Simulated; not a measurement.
# Ca4H8O8, revPBE: a self-consistent calculation at fixed positions

Program: an electronic-structure code (development build), plane waves with its own PAW datasets. The cell is strained, with displaced atoms. It was generated, and needn't be a real material.

## Input

Lengths are in Å, energies in eV and positions fractional. Keys for the starting density, mixing and convergence are left out.

```yaml
crystal:
  lattice:
    - [5.438758, 3.157062, 0.005122]
    - [-3.606989, 6.281475, -0.005196]
    - [0.00529, -0.001057, 4.969711]
  atoms:
    - { symbol: Ca, position: [0.001233, 0.002367, 0.023967] }
    - { symbol: Ca, position: [0.004533, 0.499649, 0.99152] }
    - { symbol: Ca, position: [0.498384, 0.763068, 0.009622] }
    - { symbol: Ca, position: [0.506907, 0.256487, 0.011203] }
    - { symbol: H, position: [0.167691, 0.249883, 0.422528] }
    - { symbol: H, position: [0.164373, 0.756777, 0.431333] }
    - { symbol: H, position: [0.66648, 0.012178, 0.430988] }
    - { symbol: H, position: [0.658206, 0.494921, 0.431949] }
    - { symbol: H, position: [0.321612, 0.511503, 0.575008] }
    - { symbol: H, position: [0.330652, 0.011876, 0.56459] }
    - { symbol: H, position: [0.823704, 0.249061, 0.584808] }
    - { symbol: H, position: [0.836971, 0.748341, 0.558892] }
    - { symbol: O, position: [0.180513, 0.259335, 0.246061] }
    - { symbol: O, position: [0.162978, 0.745241, 0.257931] }
    - { symbol: O, position: [0.670049, 0.000874, 0.236639] }
    - { symbol: O, position: [0.660198, 0.498855, 0.233054] }
    - { symbol: O, position: [0.338209, 0.492873, 0.762326] }
    - { symbol: O, position: [0.335561, 0.001155, 0.781662] }
    - { symbol: O, position: [0.815949, 0.244784, 0.780367] }
    - { symbol: O, position: [0.830811, 0.75327, 0.764146] }
kpoints:
  mp_grid: { grid: [3, 3, 4], shift: [0.5, 0.0, 0.5] }
magnetization:
  spin_polarized: false
scf:
  occupations: { method: gaussian, width: 0.0892 }
  lower_state_search: "off"
hamiltonian:
  pseudopotentials: { kind: paw }
  xc: revpbe
basis:
  ecutwfc: 420
```

## Result

- Free energy: -11973.7750 eV per cell, -598.6888 eV per atom (its zero depends on the PAW datasets)
- Energy extrapolated to zero smearing: -11973.7750 eV per cell
- Valence electrons: 96
- k-points at the start of the run: 18
- Spin: not polarised

Electrons near each atom are the smooth valence density's integral over a sphere (radii in Å: Ca 1.40, H 0.66, O 0.95). The spheres may overlap, only waves up to 11 Å⁻¹ are summed, and the values aren't ionic charges.

| Atom | Electrons |
|---|---|
| Ca 1 | 8.51 |
| Ca 2 | 8.49 |
| Ca 3 | 8.53 |
| Ca 4 | 8.62 |
| H 5 | 1.31 |
| H 6 | 1.37 |
| H 7 | 1.05 |
| H 8 | 1.01 |
| H 9 | 1.12 |
| H 10 | 0.81 |
| H 11 | 1.05 |
| H 12 | 0.93 |
| O 13 | 5.94 |
| O 14 | 5.95 |
| O 15 | 5.87 |
| O 16 | 5.84 |
| O 17 | 5.87 |
| O 18 | 5.75 |
| O 19 | 5.86 |
| O 20 | 5.79 |

Long-wave Fourier components of the smooth valence density, as its integral over the cell times exp(-iG·r), in electrons:

| h k l | d, Å | Re | Im |
|---|---|---|---|
| 0 1 0 | 7.243 | 0.15 | -0.64 |
| 1 0 0 | 6.289 | -1.33 | 0.17 |
| 0 0 1 | 4.970 | 29.4 | -1.93 |
| 1 1 0 | 4.760 | 0.23 | 2.21 |
| 1 -1 0 | 4.738 | -0.22 | -0.23 |
| 0 1 -1 | 4.101 | 0.68 | -0.33 |
| 0 1 1 | 4.095 | 0.84 | -1.95 |
| 1 0 1 | 3.902 | -1.47 | 0.86 |
| 1 0 -1 | 3.896 | -0.05 | 1.24 |
| 0 2 0 | 3.622 | 0.07 | 1.81 |
| 1 1 1 | 3.438 | 0.17 | -1.88 |
| 1 1 -1 | 3.437 | -0.31 | -0.09 |
| 1 -1 1 | 3.433 | -0.77 | -1.21 |
| 1 -1 -1 | 3.425 | -1.18 | 1.36 |

This state isn't known to be the ground state.
